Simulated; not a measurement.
# Pb2V2O6, r2SCAN: a self-consistent calculation at fixed positions

Program: an electronic-structure code (development build), plane waves with its own PAW datasets. The cell matches entry 4004043 of the Crystallography Open Database, at 1.040 times its volume per atom.

## Input

Lengths are in Å, energies in eV and positions fractional. Keys for the starting density, mixing and convergence are left out.

```yaml
crystal:
  lattice:
    - [3.85715192, 3.85715192, 0.0]
    - [0.0, 3.85715192, 4.75981955]
    - [3.85715192, 0.0, 4.75981955]
  atoms:
    - { symbol: Pb, position: [0.0, 0.0, 0.0] }
    - { symbol: Pb, position: [0.5, 0.5, 0.5] }
    - { symbol: V, position: [0.2163, 0.2837, 0.2837] }
    - { symbol: V, position: [0.7163, 0.7837, 0.7837] }
    - { symbol: O, position: [0.3949, 0.1051, 0.1051] }
    - { symbol: O, position: [0.8949, 0.6051, 0.6051] }
    - { symbol: O, position: [0.40425, 0.59575, 0.09575] }
    - { symbol: O, position: [0.90425, 0.09575, 0.59575] }
    - { symbol: O, position: [0.40425, 0.09575, 0.59575] }
    - { symbol: O, position: [0.90425, 0.59575, 0.09575] }
kpoints:
  mp_grid: { grid: [4, 4, 4], shift: [0.0, 0.5, 0.5] }
magnetization:
  spin_polarized: true
scf:
  occupations: { method: fermi_dirac }
hamiltonian:
  pseudopotentials: { kind: paw }
  xc: r2scan
basis:
  ecutwfc: 500
```

## Result

- Free energy: -33092.8017 eV per cell, -3309.2802 eV per atom (its zero depends on the PAW datasets)
- Energy extrapolated to zero smearing: -33092.7995 eV per cell
- Valence electrons: 90
- k-points at the start of the run: 32 (the crystal's symmetry wasn't imposed)
- Spin: collinear
- Total spin moment of the cell: about 0.0 μB

Electrons near each atom are the smooth valence density's integral over a sphere (radii in Å: Pb 1.40, V 1.40, O 0.95). The spheres may overlap, only waves up to 11 Å⁻¹ are summed, and the values aren't ionic charges. The spin moments are the program's own, from other spheres that don't overlap.

| Atom | Electrons | Spin moment, μB |
|---|---|---|
| Pb 1 | 11.86 | 0.00 |
| Pb 2 | 11.86 | 0.00 |
| V 3 | 13.08 | -0.74 |
| V 4 | 13.08 | 0.74 |
| O 5 | 5.67 | 0.09 |
| O 6 | 5.67 | -0.09 |
| O 7 | 5.70 | 0.00 |
| O 8 | 5.70 | 0.00 |
| O 9 | 5.70 | 0.00 |
| O 10 | 5.70 | 0.00 |

Long-wave Fourier components of the smooth valence density, as its integral over the cell times exp(-iG·r), in electrons:

| h k l | d, Å | Re | Im |
|---|---|---|---|
| 0 1 1 | 4.760 | -3.34 | 18.2 |
| 1 0 1 | 3.857 | -10.5 | 0.00 |
| 1 1 0 | 3.857 | -10.5 | 0.00 |
| 1 0 -1 | 2.997 | 27.7 | -1.94 |
| 1 1 2 | 2.997 | 27.7 | 1.94 |
| 1 2 1 | 2.997 | 27.7 | 1.94 |
| 1 -1 0 | 2.997 | 27.7 | -1.94 |
| 0 1 -1 | 2.727 | 20.1 | 0.00 |
| 2 1 1 | 2.727 | 20.1 | 0.00 |
| 0 2 2 | 2.380 | 2.75 | -24.1 |
| 0 0 2 | 2.366 | 6.05 | -15.7 |
| 0 2 0 | 2.366 | 6.05 | -15.7 |
| 2 0 0 | 2.366 | 6.05 | 15.7 |
| 2 2 2 | 2.366 | 6.05 | -15.7 |

This state isn't known to be the ground state.
